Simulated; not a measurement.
# Rb2Al6Pt, a composed functional: a self-consistent calculation at fixed positions

Program: an electronic-structure code (development build), plane waves with its own PAW datasets. The cell is a known structure type with other elements put in, at an estimated volume. It was generated, and needn't be a real material.

## Input

Lengths are in Å, energies in eV and positions fractional. Keys for the starting density, mixing and convergence are left out.

```yaml
crystal:
  lattice:
    - [0.0, 4.485523, 4.485523]
    - [4.485523, 0.0, 4.485523]
    - [4.485523, 4.485523, 0.0]
  atoms:
    - { symbol: Rb, position: [0.25, 0.25, 0.25] }
    - { symbol: Rb, position: [0.75, 0.75, 0.75] }
    - { symbol: Al, position: [0.2392, 0.2392, 0.7608] }
    - { symbol: Al, position: [0.7608, 0.7608, 0.2392] }
    - { symbol: Al, position: [0.7608, 0.2392, 0.2392] }
    - { symbol: Al, position: [0.2392, 0.7608, 0.7608] }
    - { symbol: Al, position: [0.2392, 0.7608, 0.2392] }
    - { symbol: Al, position: [0.7608, 0.2392, 0.7608] }
    - { symbol: Pt, position: [0.0, 0.0, 0.0] }
kpoints:
  mp_grid: { grid: [2, 2, 2], shift: [0, 0, 0] }
magnetization:
  spin_polarized: false
scf:
  occupations: { method: fermi_dirac }
hamiltonian:
  pseudopotentials: { kind: paw }
  xc: { exchange: pbe, correlation: pbe, exx: { coeff: 0.303 } }
basis:
  ecutwfc: 420
```

## Result

The hybrid ran on the mesh above. Its free energy and density were then corrected to a 4×4×4 mesh, by adding the change that a PBE run showed between the two meshes.

- Free energy: -22283.8119 eV per cell, -2475.9791 eV per atom (its zero depends on the PAW datasets)
- Valence electrons: 54
- k-points at the start of the run: 3
- Spin: not polarised

Electrons near each atom are the smooth valence density's integral over a sphere (radii in Å: Rb 1.40, Al 1.40, Pt 1.40). The spheres may overlap, only waves up to 11 Å⁻¹ are summed, and the values aren't ionic charges.

| Atom | Electrons |
|---|---|
| Rb 1 | 7.69 |
| Rb 2 | 7.69 |
| Al 3 | 2.38 |
| Al 4 | 2.38 |
| Al 5 | 2.38 |
| Al 6 | 2.38 |
| Al 7 | 2.38 |
| Al 8 | 2.38 |
| Pt 9 | 18.27 |

Long-wave Fourier components of the smooth valence density, as its integral over the cell times exp(-iG·r), in electrons:

| h k l | d, Å | Re | Im |
|---|---|---|---|
| 0 0 1 | 5.179 | 15.7 | 0.00 |
| 0 1 0 | 5.179 | 15.7 | 0.00 |
| 1 0 0 | 5.179 | 15.7 | 0.00 |
| 1 1 1 | 5.179 | 15.7 | 0.00 |
| 0 1 1 | 4.486 | 4.86 | 0.00 |
| 1 0 1 | 4.486 | 4.86 | 0.00 |
| 1 1 0 | 4.486 | 4.86 | 0.00 |
| 0 1 -1 | 3.172 | 19.2 | 0.00 |
| 1 0 -1 | 3.172 | 19.2 | 0.00 |
| 1 1 2 | 3.172 | 19.2 | 0.00 |
| 1 -1 0 | 3.172 | 19.2 | 0.00 |
| 1 2 1 | 3.172 | 19.2 | 0.00 |
| 2 1 1 | 3.172 | 19.2 | 0.00 |
| 0 1 2 | 2.705 | 9.76 | 0.00 |

This state isn't known to be the ground state.
